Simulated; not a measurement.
# CsHgAs3, a composed functional: a self-consistent calculation at fixed positions

Program: an electronic-structure code (development build), plane waves with its own PAW datasets. The cell is a known structure type with other elements put in, then strained and with its atoms displaced. It was generated, and needn't be a real material.

## Input

Lengths are in Å, energies in eV and positions fractional. Keys for the starting density, mixing and convergence are left out.

```yaml
crystal:
  lattice:
    - [4.985751, -0.064253, -0.064071]
    - [-0.064253, 5.027525, 0.023959]
    - [-0.064071, 0.023959, 4.975374]
  atoms:
    - { symbol: Cs, position: [0.990925, 0.034224, 0.004064] }
    - { symbol: Hg, position: [0.504589, 0.516683, 0.483107] }
    - { symbol: As, position: [0.988483, 0.471849, 0.485515] }
    - { symbol: As, position: [0.52551, 0.996841, 0.482691] }
    - { symbol: As, position: [0.520292, 0.500367, 0.006103] }
kpoints:
  mp_grid: { grid: [4, 4, 4], shift: [0.5, 0.5, 0.0] }
magnetization:
  spin_polarized: false
scf:
  occupations: { method: fermi_dirac, width: 0.0237 }
  lower_state_search: "off"
hamiltonian:
  pseudopotentials: { kind: paw }
  xc:
    exchange: { pbe: { weight: 1.0, kappa: 0.571, mu: 0.2224 } }
    correlation: pbe
basis:
  ecutwfc: 420
```

## Result

- Free energy: -34028.0800 eV per cell, -6805.6160 eV per atom (its zero depends on the PAW datasets)
- Energy extrapolated to zero smearing: -34028.0747 eV per cell
- Valence electrons: 74
- k-points at the start of the run: 32
- Spin: not polarised

Electrons near each atom are the smooth valence density's integral over a sphere (radii in Å: Cs 1.40, Hg 1.40, As 1.40). The spheres may overlap, only waves up to 11 Å⁻¹ are summed, and the values aren't ionic charges.

| Atom | Electrons |
|---|---|
| Cs 1 | 6.75 |
| Hg 2 | 19.09 |
| As 3 | 13.98 |
| As 4 | 13.97 |
| As 5 | 14.00 |

Long-wave Fourier components of the smooth valence density, as its integral over the cell times exp(-iG·r), in electrons:

| h k l | d, Å | Re | Im |
|---|---|---|---|
| 0 1 0 | 5.026 | -23.2 | -1.49 |
| 1 0 0 | 4.983 | -23.1 | 5.38 |
| 0 0 1 | 4.974 | -23.1 | -4.91 |
| 1 -1 0 | 3.585 | 6.96 | 3.91 |
| 1 0 -1 | 3.566 | 6.48 | -3.32 |
| 0 1 1 | 3.552 | 6.53 | 1.04 |
| 0 1 -1 | 3.519 | 6.49 | -2.14 |
| 1 1 0 | 3.494 | 6.96 | -5.06 |
| 1 0 1 | 3.476 | 6.98 | 0.66 |
| 1 -1 -1 | 2.943 | 19.4 | -4.42 |
| 1 1 -1 | 2.875 | 19.7 | 0.75 |
| 1 -1 1 | 2.874 | 19.8 | -3.96 |
| 1 1 1 | 2.844 | 18.9 | 1.15 |
| 0 2 0 | 2.513 | 37.8 | 0.35 |

This state isn't known to be the ground state.
